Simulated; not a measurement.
# Ga2H2Ba, PBEsol: a self-consistent calculation at fixed positions

Program: an electronic-structure code (development build), plane waves with its own PAW datasets. The cell is a known structure type with other elements put in, at an estimated volume. It was generated, and needn't be a real material.

## Input

Lengths are in Å, energies in eV and positions fractional. Keys for the starting density, mixing and convergence are left out.

```yaml
crystal:
  lattice:
    - [2.286251, 3.959901, 0.0]
    - [-2.286251, 3.959901, 0.0]
    - [0.0, 0.0, 4.890784]
  atoms:
    - { symbol: Ga, position: [0.3333, 0.3334, 0.4656] }
    - { symbol: Ga, position: [0.6667, 0.6666, 0.5344] }
    - { symbol: H, position: [0.3333, 0.3334, 0.1067] }
    - { symbol: H, position: [0.6667, 0.6666, 0.8933] }
    - { symbol: Ba, position: [0.0, 0.0, 0.0] }
kpoints:
  mp_grid: { grid: [5, 5, 4], shift: [0.0, 0.0, 0.5] }
magnetization:
  spin_polarized: false
scf:
  occupations: { method: fermi_dirac }
  lower_state_search: "off"
hamiltonian:
  pseudopotentials: { kind: paw }
  xc: pbesol
basis:
  ecutwfc: 420
```

## Result

- Free energy: -13382.6701 eV per cell, -2676.5340 eV per atom (its zero depends on the PAW datasets)
- Energy extrapolated to zero smearing: -13382.6619 eV per cell
- Valence electrons: 38
- k-points at the start of the run: 30
- Spin: not polarised

Electrons near each atom are the smooth valence density's integral over a sphere (radii in Å: Ga 1.40, H 0.66, Ba 1.40). The spheres may overlap, only waves up to 11 Å⁻¹ are summed, and the values aren't ionic charges.

| Atom | Electrons |
|---|---|
| Ga 1 | 12.05 |
| Ga 2 | 12.05 |
| H 3 | 0.64 |
| H 4 | 0.64 |
| Ba 5 | 7.36 |

Long-wave Fourier components of the smooth valence density, as its integral over the cell times exp(-iG·r), in electrons:

| h k l | d, Å | Re | Im |
|---|---|---|---|
| 0 0 1 | 4.891 | -14.1 | 0.00 |
| 0 1 0 | 3.960 | -6.06 | 0.00 |
| 1 0 0 | 3.960 | -6.05 | 0.00 |
| 1 1 0 | 3.960 | -6.05 | 0.00 |
| 0 1 1 | 3.078 | 7.81 | 0.00 |
| 0 1 -1 | 3.078 | 16.2 | 0.00 |
| 1 0 1 | 3.078 | 7.80 | 0.00 |
| 1 0 -1 | 3.078 | 16.2 | 0.00 |
| 1 1 1 | 3.078 | 16.2 | 0.00 |
| 1 1 -1 | 3.078 | 7.80 | 0.00 |
| 0 0 2 | 2.445 | 17.0 | 0.00 |
| 1 2 0 | 2.286 | 18.0 | 0.00 |
| 1 -1 0 | 2.286 | 18.0 | 0.00 |
| 2 1 0 | 2.286 | 18.0 | 0.00 |

This state isn't known to be the ground state.
